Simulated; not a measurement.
# Sr2ZrO6Re, RPBE +U: a self-consistent calculation at fixed positions

Program: an electronic-structure code (development build), plane waves with its own PAW datasets. The cell is a known structure type with other elements put in, at an estimated volume. It was generated, and needn't be a real material.

## Input

Lengths are in Å, energies in eV and positions fractional. Keys for the starting density, mixing and convergence are left out.

```yaml
crystal:
  lattice:
    - [0.0, 3.929535, 3.929535]
    - [3.929535, 0.0, 3.929535]
    - [3.929535, 3.929535, 0.0]
  atoms:
    - { symbol: Sr, position: [0.25, 0.25, 0.25] }
    - { symbol: Sr, position: [0.75, 0.75, 0.75] }
    - { symbol: Zr, position: [0.5, 0.5, 0.5] }
    - { symbol: O, position: [0.75, 0.25, 0.25] }
    - { symbol: O, position: [0.25, 0.75, 0.25] }
    - { symbol: O, position: [0.25, 0.75, 0.75] }
    - { symbol: O, position: [0.75, 0.25, 0.75] }
    - { symbol: O, position: [0.25, 0.25, 0.75] }
    - { symbol: O, position: [0.75, 0.75, 0.25] }
    - { symbol: Re, position: [0.0, 0.0, 0.0] }
kpoints:
  mp_grid: { grid: [4, 4, 4], shift: [0.0, 0.0, 0.0] }
magnetization:
  spin_polarized: true
scf:
  occupations: { method: fermi_dirac }
hamiltonian:
  pseudopotentials: { kind: paw }
  xc: rpbe
  hubbard:
    projectors: all-electron-ortho-atomic
    sites: [{ species: Re, l: d, u_eff: 0.69 }]
    double_counting: amf
basis:
  ecutwfc: 420
```

## Result

- Free energy: -25598.3168 eV per cell, -2559.8317 eV per atom (its zero depends on the PAW datasets)
- Energy extrapolated to zero smearing: -25598.2816 eV per cell
- Valence electrons: 83
- k-points at the start of the run: 8
- Spin: collinear
- Total spin moment of the cell: about 2.5 μB

Electrons near each atom are the smooth valence density's integral over a sphere (radii in Å: Sr 1.40, Zr 1.40, O 0.95, Re 1.40). The spheres may overlap, only waves up to 11 Å⁻¹ are summed, and the values aren't ionic charges. The spin moments are the program's own, from other spheres that don't overlap.

| Atom | Electrons | Spin moment, μB |
|---|---|---|
| Sr 1 | 8.07 | 0.01 |
| Sr 2 | 8.07 | 0.01 |
| Zr 3 | 11.40 | 0.02 |
| O 4 | 5.85 | 0.06 |
| O 5 | 5.85 | 0.06 |
| O 6 | 5.85 | 0.06 |
| O 7 | 5.85 | 0.06 |
| O 8 | 5.85 | 0.06 |
| O 9 | 5.85 | 0.06 |
| Re 10 | 14.55 | 1.05 |

Eigenvalues of the Hubbard occupation matrices (spin up; spin down):

- Re 10 5d: 0.38 0.38 0.91 0.91 0.91; 0.31 0.31 0.31 0.36 0.36

Long-wave Fourier components of the smooth valence density, as its integral over the cell times exp(-iG·r), in electrons:

| h k l | d, Å | Re | Im |
|---|---|---|---|
| 0 0 1 | 4.537 | 2.65 | 0.00 |
| 0 1 0 | 4.537 | 2.65 | 0.00 |
| 1 0 0 | 4.537 | 2.65 | 0.00 |
| 1 1 1 | 4.537 | 2.65 | 0.00 |
| 0 1 1 | 3.929 | 16.0 | 0.00 |
| 1 0 1 | 3.929 | 16.0 | 0.00 |
| 1 1 0 | 3.929 | 16.0 | 0.00 |
| 0 1 -1 | 2.779 | 12.7 | 0.00 |
| 1 0 -1 | 2.779 | 12.7 | 0.00 |
| 1 1 2 | 2.779 | 12.7 | 0.00 |
| 1 2 1 | 2.779 | 12.7 | 0.00 |
| 1 -1 0 | 2.779 | 12.7 | 0.00 |
| 2 1 1 | 2.779 | 12.7 | 0.00 |
| 0 1 2 | 2.370 | 1.77 | 0.00 |

This state isn't known to be the ground state.
